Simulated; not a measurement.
# Hg4Zn4P6, PBE: a self-consistent calculation at fixed positions

Program: an electronic-structure code (development build), plane waves with its own PAW datasets. The cell is a known structure type with other elements put in, then strained and with its atoms displaced. It was generated, and needn't be a real material.

## Input

Lengths are in Å, energies in eV and positions fractional. Keys for the starting density, mixing and convergence are left out.

```yaml
crystal:
  lattice:
    - [-0.02926, 4.137434, 0.010681]
    - [7.785905, -2.124204, -0.042459]
    - [-0.895401, 2.051333, -9.058215]
  atoms:
    - { symbol: Hg, position: [0.280508, 0.88049, 0.338939] }
    - { symbol: Hg, position: [0.712994, 0.148369, 0.689307] }
    - { symbol: Hg, position: [0.431271, 0.747741, 0.949183] }
    - { symbol: Hg, position: [0.617722, 0.270089, 0.05246] }
    - { symbol: Zn, position: [0.028183, 0.783589, 0.679443] }
    - { symbol: Zn, position: [0.991166, 0.238304, 0.316636] }
    - { symbol: Zn, position: [0.404464, 0.476143, 0.647027] }
    - { symbol: Zn, position: [0.608143, 0.534588, 0.36223] }
    - { symbol: P, position: [0.063659, 0.044717, 0.880124] }
    - { symbol: P, position: [0.958524, 0.977483, 0.119652] }
    - { symbol: P, position: [0.160873, 0.513876, 0.217042] }
    - { symbol: P, position: [0.873262, 0.487945, 0.794773] }
    - { symbol: P, position: [0.393205, 0.240672, 0.45041] }
    - { symbol: P, position: [0.622144, 0.758024, 0.530836] }
kpoints:
  mp_grid: { grid: [5, 3, 2], shift: [0.5, 0.5, 0.5] }
magnetization:
  spin_polarized: false
scf:
  occupations: { method: fermi_dirac }
  lower_state_search: "off"
hamiltonian:
  pseudopotentials: { kind: paw }
  xc: pbe
basis:
  ecutwfc: 420
```

## Result

- Free energy: -73060.5917 eV per cell, -5218.6137 eV per atom (its zero depends on the PAW datasets)
- Energy extrapolated to zero smearing: -73060.4826 eV per cell
- Valence electrons: 158
- k-points at the start of the run: 15
- Spin: not polarised

Electrons near each atom are the smooth valence density's integral over a sphere (radii in Å: Hg 1.40, Zn 1.40, P 1.39). The spheres may overlap, only waves up to 11 Å⁻¹ are summed, and the values aren't ionic charges.

| Atom | Electrons |
|---|---|
| Hg 1 | 18.46 |
| Hg 2 | 18.48 |
| Hg 3 | 18.44 |
| Hg 4 | 18.45 |
| Zn 5 | 11.23 |
| Zn 6 | 11.42 |
| Zn 7 | 11.37 |
| Zn 8 | 11.55 |
| P 9 | 4.31 |
| P 10 | 4.28 |
| P 11 | 4.35 |
| P 12 | 4.33 |
| P 13 | 4.53 |
| P 14 | 4.59 |

Long-wave Fourier components of the smooth valence density, as its integral over the cell times exp(-iG·r), in electrons:

| h k l | d, Å | Re | Im |
|---|---|---|---|
| 0 0 1 | 9.068 | -5.05 | 1.03 |
| 0 1 0 | 7.738 | 3.21 | -2.08 |
| 0 1 -1 | 6.173 | 6.52 | -2.37 |
| 0 1 1 | 5.636 | -2.35 | -1.78 |
| 0 0 2 | 4.534 | -10.1 | 4.09 |
| 0 1 -2 | 4.079 | 15.8 | 2.17 |
| 1 -1 1 | 3.932 | -20.8 | 2.77 |
| 1 0 0 | 3.913 | -22.9 | 2.61 |
| 1 -1 0 | 3.901 | -17.8 | -1.30 |
| 0 2 0 | 3.869 | -28.2 | 4.39 |
| 1 0 1 | 3.866 | -23.9 | 3.63 |
| 0 1 2 | 3.764 | -25.3 | 8.25 |
| 0 2 -1 | 3.683 | -36.8 | 3.18 |
| 0 2 1 | 3.446 | -3.68 | -3.13 |

This state isn't known to be the ground state.
